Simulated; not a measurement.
# WTe2, PBE with spin-orbit coupling: a self-consistent calculation at fixed positions

Program: an electronic-structure code (development build), plane waves with its own PAW datasets. The cell is a known structure type with other elements put in, at an estimated volume. It was generated, and needn't be a real material.

## Input

Lengths are in Å, energies in eV and positions fractional. Keys for the starting density, mixing and convergence are left out.

```yaml
crystal:
  lattice:
    - [3.77128988, 0.0, 0.0]
    - [-1.88564544, 3.26603294, 0.0]
    - [0.0, 0.0, 6.53430546]
  atoms:
    - { symbol: W, position: [0.0, 0.0, 0.0], spin: 1, spin_axis: [0.0, 0.0, 1.0] }
    - { symbol: Te, position: [0.3333, 0.6667, 0.25] }
    - { symbol: Te, position: [0.6667, 0.3333, 0.75] }
kpoints:
  mp_grid: { grid: [6, 6, 3], shift: [0.0, 0.0, 0.5] }
magnetization:
  noncollinear: true
  spin_orbit: true
scf:
  occupations: { method: fermi_dirac }
hamiltonian:
  pseudopotentials: { kind: paw_fr }
  xc: pbe
basis:
  ecutwfc: 420
```

## Result

- Free energy: -24374.1959 eV per cell, -8124.7320 eV per atom (its zero depends on the PAW datasets)
- Energy extrapolated to zero smearing: -24374.1728 eV per cell
- Valence electrons: 46
- k-points at the start of the run: 34
- Spin: spinor wavefunctions, with every site's spin moment under 0.01 μB

Electrons near each atom are the smooth valence density's integral over a sphere (radii in Å: W 1.40, Te 1.40). The spheres may overlap, only waves up to 11 Å⁻¹ are summed, and the values aren't ionic charges.

| Atom | Electrons |
|---|---|
| W 1 | 12.40 |
| Te 2 | 14.22 |
| Te 3 | 14.22 |

Long-wave Fourier components of the smooth valence density, as its integral over the cell times exp(-iG·r), in electrons:

| h k l | d, Å | Re | Im |
|---|---|---|---|
| 0 0 1 | 6.534 | 12.0 | 0.00 |
| 0 0 2 | 3.267 | -12.2 | 0.00 |
| 1 -1 0 | 3.266 | -2.03 | 0.00 |
| 0 1 0 | 3.266 | -2.02 | 0.00 |
| 1 0 0 | 3.266 | -2.02 | 0.00 |
| 1 -1 1 | 2.921 | 22.9 | 0.00 |
| 1 -1 -1 | 2.921 | -8.79 | 0.00 |
| 0 1 1 | 2.921 | 23.0 | 0.00 |
| 0 1 -1 | 2.921 | -8.80 | 0.00 |
| 1 0 1 | 2.921 | -8.80 | 0.00 |
| 1 0 -1 | 2.921 | 23.0 | 0.00 |
| 1 -1 2 | 2.310 | 12.1 | 0.00 |
| 1 -1 -2 | 2.310 | 12.2 | 0.00 |
| 0 1 2 | 2.310 | 12.1 | 0.00 |

This state isn't known to be the ground state.
